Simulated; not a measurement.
# Si8Li4Ca4, r2SCAN: a self-consistent calculation at fixed positions

Program: an electronic-structure code (development build), plane waves with its own PAW datasets. The cell is strained, with displaced atoms. It was generated, and needn't be a real material.

## Input

Lengths are in Å, energies in eV and positions fractional. Keys for the starting density, mixing and convergence are left out.

```yaml
crystal:
  lattice:
    - [7.908156, -0.043856, 0.00226]
    - [-0.020884, 3.730656, -0.009385]
    - [0.003027, -0.026401, 10.642927]
  atoms:
    - { symbol: Si, position: [0.225757, 0.240614, 0.432781] }
    - { symbol: Si, position: [0.271698, 0.747379, 0.931625] }
    - { symbol: Si, position: [0.728281, 0.242408, 0.063382] }
    - { symbol: Si, position: [0.770254, 0.739518, 0.562426] }
    - { symbol: Li, position: [0.994349, 0.259017, 0.616345] }
    - { symbol: Li, position: [0.512961, 0.744591, 0.110542] }
    - { symbol: Li, position: [0.492814, 0.240344, 0.884779] }
    - { symbol: Li, position: [0.007527, 0.757456, 0.388705] }
    - { symbol: Si, position: [0.662438, 0.243517, 0.669611] }
    - { symbol: Si, position: [0.835055, 0.725033, 0.170662] }
    - { symbol: Si, position: [0.164092, 0.262828, 0.828571] }
    - { symbol: Si, position: [0.333324, 0.748989, 0.326834] }
    - { symbol: Ca, position: [0.133592, 0.247459, 0.133444] }
    - { symbol: Ca, position: [0.366841, 0.744005, 0.643182] }
    - { symbol: Ca, position: [0.624969, 0.25542, 0.362626] }
    - { symbol: Ca, position: [0.859981, 0.748278, 0.864175] }
kpoints:
  mp_grid: { grid: [3, 5, 2], shift: [0.0, 0.5, 0.5] }
magnetization:
  spin_polarized: false
scf:
  occupations: { method: gaussian, width: 0.0133 }
  lower_state_search: "off"
hamiltonian:
  pseudopotentials: { kind: paw }
  xc: r2scan
basis:
  ecutwfc: 500
```

## Result

- Free energy: -13226.8040 eV per cell, -826.6752 eV per atom (its zero depends on the PAW datasets)
- Energy extrapolated to zero smearing: -13226.8034 eV per cell
- Valence electrons: 84
- k-points at the start of the run: 15
- Spin: not polarised

Electrons near each atom are the smooth valence density's integral over a sphere (radii in Å: Si 1.40, Li 1.40, Ca 1.40). The spheres may overlap, only waves up to 11 Å⁻¹ are summed, and the values aren't ionic charges.

| Atom | Electrons |
|---|---|
| Si 1 | 3.44 |
| Si 2 | 3.48 |
| Si 3 | 3.47 |
| Si 4 | 3.44 |
| Li 5 | 2.84 |
| Li 6 | 2.87 |
| Li 7 | 2.87 |
| Li 8 | 2.86 |
| Si 9 | 3.45 |
| Si 10 | 3.44 |
| Si 11 | 3.48 |
| Si 12 | 3.45 |
| Ca 13 | 8.45 |
| Ca 14 | 8.45 |
| Ca 15 | 8.45 |
| Ca 16 | 8.45 |

Long-wave Fourier components of the smooth valence density, as the integral over the cell of the density times exp(-iG·r), in electrons:

| h k l | d, Å | Re | Im |
|---|---|---|---|
| 0 0 1 | 10.643 | 0.53 | 0.42 |
| 1 0 0 | 7.908 | -0.62 | -0.04 |
| 1 0 1 | 6.349 | 8.33 | 0.05 |
| 1 0 -1 | 6.346 | 8.37 | 0.29 |
| 0 0 2 | 5.321 | -2.01 | 0.23 |
| 1 0 2 | 4.416 | -6.84 | 0.07 |
| 1 0 -2 | 4.414 | 8.33 | 1.08 |
| 2 0 0 | 3.954 | -5.28 | -0.48 |
| 0 1 0 | 3.730 | -0.73 | -0.02 |
| 2 0 1 | 3.707 | -16.6 | -0.62 |
| 2 0 -1 | 3.706 | 14.9 | 0.87 |
| 0 0 3 | 3.548 | 0.70 | -0.99 |
| 0 1 -1 | 3.526 | 10.6 | 0.20 |
| 0 1 1 | 3.515 | -10.2 | 0.01 |

This state isn't known to be the ground state.
